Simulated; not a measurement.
# MoS2, a composed functional: a self-consistent calculation at fixed positions

Program: an electronic-structure code (development build), plane waves with its own PAW datasets. The cell matches entry 4124624 of the Crystallography Open Database, at 1.020 times its volume per atom.

## Input

Lengths are in Å, energies in eV and positions fractional. Keys for the starting density, mixing and convergence are left out.

```yaml
crystal:
  lattice:
    - [1.59605411, 0.92148343, 6.1557054]
    - [-1.59605411, 0.92148343, 6.1557054]
    - [0.0, -1.84296686, 6.1557054]
  atoms:
    - { symbol: Mo, position: [0.0, 0.0, 0.0] }
    - { symbol: S, position: [0.75, 0.75, 0.75] }
    - { symbol: S, position: [0.25, 0.25, 0.25] }
kpoints:
  mp_grid: { grid: [7, 7, 7], shift: [0.0, 0.0, 0.0] }
magnetization:
  spin_polarized: false
scf:
  occupations: { method: fermi_dirac, width: 0.0181 }
  lower_state_search: "off"
hamiltonian:
  pseudopotentials: { kind: paw }
  xc: { exchange: r2scan, correlation: pbesol }
basis:
  ecutwfc: 500
```

## Result

- Free energy: -6794.0474 eV per cell, -2264.6825 eV per atom (its zero depends on the PAW datasets)
- Energy extrapolated to zero smearing: -6794.0459 eV per cell
- Valence electrons: 26
- k-points at the start of the run: 44
- Spin: not polarised

Electrons near each atom are the smooth valence density's integral over a sphere (radii in Å: Mo 1.40, S 1.32). The spheres may overlap, only waves up to 11 Å⁻¹ are summed, and the values aren't ionic charges.

| Atom | Electrons |
|---|---|
| Mo 1 | 12.89 |
| S 2 | 5.54 |
| S 3 | 5.54 |

Long-wave Fourier components of the smooth valence density, as its integral over the cell times exp(-iG·r), in electrons:

| h k l | d, Å | Re | Im |
|---|---|---|---|
| 1 1 1 | 6.156 | 11.8 | 0.00 |
| 2 2 2 | 3.078 | 2.40 | 0.00 |
| 0 0 1 | 2.734 | 6.95 | 0.00 |
| 0 1 0 | 2.734 | 6.95 | 0.00 |
| 1 0 0 | 2.734 | 6.95 | 0.00 |
| 1 0 1 | 2.648 | 2.54 | 0.00 |
| 1 1 0 | 2.648 | 2.54 | 0.00 |
| 0 1 1 | 2.648 | 2.54 | 0.00 |
| 1 1 2 | 2.372 | 8.80 | 0.00 |
| 1 2 1 | 2.372 | 8.80 | 0.00 |
| 2 1 1 | 2.372 | 8.80 | 0.00 |
| 2 1 2 | 2.213 | 5.06 | 0.00 |
| 2 2 1 | 2.213 | 5.06 | 0.00 |
| 1 2 2 | 2.213 | 5.06 | 0.00 |

This state isn't known to be the ground state.
